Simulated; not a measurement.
# TiCo, PBEsol: a self-consistent calculation at fixed positions

Program: an electronic-structure code (development build), plane waves with its own PAW datasets. The cell is a known structure type with other elements put in, at an estimated volume. It was generated, and needn't be a real material.

## Input

Lengths are in Å, energies in eV and positions fractional. Keys for the starting density, mixing and convergence are left out.

```yaml
crystal:
  lattice:
    - [2.89367, 0.0, 0.0]
    - [0.0, 2.89367, 0.0]
    - [0.0, 0.0, 2.89367]
  atoms:
    - { symbol: Ti, position: [0.0, 0.0, 0.0] }
    - { symbol: Co, position: [0.5, 0.5, 0.5] }
kpoints:
  mp_grid: { grid: [6, 6, 6], shift: [0.5, 0.5, 0.5] }
magnetization:
  spin_polarized: false
scf:
  occupations: { method: fermi_dirac, width: 0.108 }
  lower_state_search: "off"
hamiltonian:
  pseudopotentials: { kind: paw }
  xc: pbesol
basis:
  ecutwfc: 420
```

## Result

- Free energy: -7567.7173 eV per cell, -3783.8587 eV per atom (its zero depends on the PAW datasets)
- Energy extrapolated to zero smearing: -7567.6651 eV per cell
- Valence electrons: 29
- k-points at the start of the run: 10
- Spin: not polarised

Electrons near each atom are the smooth valence density's integral over a sphere (radii in Å: Ti 1.40, Co 1.39). The spheres may overlap, only waves up to 11 Å⁻¹ are summed, and the values aren't ionic charges.

| Atom | Electrons |
|---|---|
| Ti 1 | 11.37 |
| Co 2 | 17.07 |

Long-wave Fourier components of the smooth valence density, as its integral over the cell times exp(-iG·r), in electrons:

| h k l | d, Å | Re | Im |
|---|---|---|---|
| 0 0 1 | 2.894 | -5.30 | 0.00 |
| 0 1 0 | 2.894 | -5.30 | 0.00 |
| 1 0 0 | 2.894 | -5.30 | 0.00 |
| 0 1 1 | 2.046 | 14.6 | 0.00 |
| 0 1 -1 | 2.046 | 14.6 | 0.00 |
| 1 0 1 | 2.046 | 14.6 | 0.00 |
| 1 0 -1 | 2.046 | 14.6 | 0.00 |
| 1 1 0 | 2.046 | 14.6 | 0.00 |
| 1 -1 0 | 2.046 | 14.6 | 0.00 |
| 1 1 1 | 1.671 | -4.28 | 0.00 |
| 1 1 -1 | 1.671 | -4.28 | 0.00 |
| 1 -1 1 | 1.671 | -4.28 | 0.00 |
| 1 -1 -1 | 1.671 | -4.28 | 0.00 |
| 0 0 2 | 1.447 | 9.46 | 0.00 |

This state isn't known to be the ground state.
